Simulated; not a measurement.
# Li4Ag2Sn2Se8, a composed functional: a self-consistent calculation at fixed positions

Program: an electronic-structure code (development build), plane waves with its own PAW datasets. The cell is a known structure type with other elements put in, then strained and with its atoms displaced. It was generated, and needn't be a real material.

## Input

Lengths are in Å, energies in eV and positions fractional. Keys for the starting density, mixing and convergence are left out.

```yaml
crystal:
  lattice:
    - [6.850113, -0.065633, -0.013862]
    - [-0.069026, 7.021475, -0.051703]
    - [-0.024699, -0.061141, 8.466522]
  atoms:
    - { symbol: Li, position: [0.37323, 0.156184, 0.357274] }
    - { symbol: Li, position: [0.878977, 0.848367, 0.859571] }
    - { symbol: Li, position: [0.364888, 0.673273, 0.090339] }
    - { symbol: Li, position: [0.875526, 0.329944, 0.593425] }
    - { symbol: Ag, position: [0.366985, 0.672767, 0.605258] }
    - { symbol: Ag, position: [0.867442, 0.318094, 0.109586] }
    - { symbol: Sn, position: [0.865952, 0.823872, 0.359972] }
    - { symbol: Sn, position: [0.363995, 0.173739, 0.864004] }
    - { symbol: Se, position: [0.485448, 0.821474, 0.366987] }
    - { symbol: Se, position: [0.990461, 0.184251, 0.860671] }
    - { symbol: Se, position: [0.490971, 0.346521, 0.609093] }
    - { symbol: Se, position: [0.985922, 0.656957, 0.108165] }
    - { symbol: Se, position: [0.486107, 0.831046, 0.847887] }
    - { symbol: Se, position: [0.985023, 0.158853, 0.349444] }
    - { symbol: Se, position: [0.995431, 0.678001, 0.607971] }
    - { symbol: Se, position: [0.490925, 0.332603, 0.10667] }
kpoints:
  mp_grid: { grid: [3, 3, 2], shift: [0.5, 0.0, 0.0] }
magnetization:
  spin_polarized: false
scf:
  occupations: { method: fermi_dirac }
  lower_state_search: "off"
hamiltonian:
  pseudopotentials: { kind: paw }
  xc: { exchange: { slater: 0.8, rpbe: 0.2 }, correlation: pbe }
total_charge: -1
basis:
  ecutwfc: 420
```

## Result

- Free energy: -70387.8626 eV per cell, -4399.2414 eV per atom (its zero depends on the PAW datasets)
- Energy extrapolated to zero smearing: -70387.7563 eV per cell
- Valence electrons: 207
- k-points at the start of the run: 10
- Spin: not polarised

Electrons near each atom are the smooth valence density's integral over a sphere (radii in Å: Li 1.40, Ag 1.40, Sn 1.40, Se 1.40). The spheres may overlap, only waves up to 11 Å⁻¹ are summed, and the values aren't ionic charges.

| Atom | Electrons |
|---|---|
| Li 1 | 2.77 |
| Li 2 | 2.78 |
| Li 3 | 2.78 |
| Li 4 | 2.78 |
| Ag 5 | 18.32 |
| Ag 6 | 18.28 |
| Sn 7 | 12.37 |
| Sn 8 | 12.34 |
| Se 9 | 15.07 |
| Se 10 | 15.09 |
| Se 11 | 15.03 |
| Se 12 | 15.05 |
| Se 13 | 15.07 |
| Se 14 | 15.11 |
| Se 15 | 15.06 |
| Se 16 | 15.07 |

Long-wave Fourier components of the smooth valence density, as its integral over the cell times exp(-iG·r), in electrons:

| h k l | d, Å | Re | Im |
|---|---|---|---|
| 0 0 1 | 8.466 | -0.44 | 0.07 |
| 0 1 0 | 7.020 | -6.48 | 0.52 |
| 1 0 0 | 6.849 | 0.37 | -0.62 |
| 0 1 -1 | 5.443 | 4.55 | -33.5 |
| 0 1 1 | 5.365 | -5.44 | -35.0 |
| 1 0 -1 | 5.338 | -15.8 | 30.4 |
| 1 0 1 | 5.311 | 33.5 | -14.7 |
| 1 -1 0 | 4.951 | -6.47 | 8.37 |
| 1 1 0 | 4.855 | 10.1 | -7.55 |
| 1 -1 1 | 4.286 | -12.2 | -9.86 |
| 1 -1 -1 | 4.261 | -8.52 | -11.1 |
| 1 1 -1 | 4.237 | -11.0 | -11.0 |
| 0 0 2 | 4.233 | 3.21 | -10.0 |
| 1 1 1 | 4.187 | -12.7 | -10.1 |

This state isn't known to be the ground state.
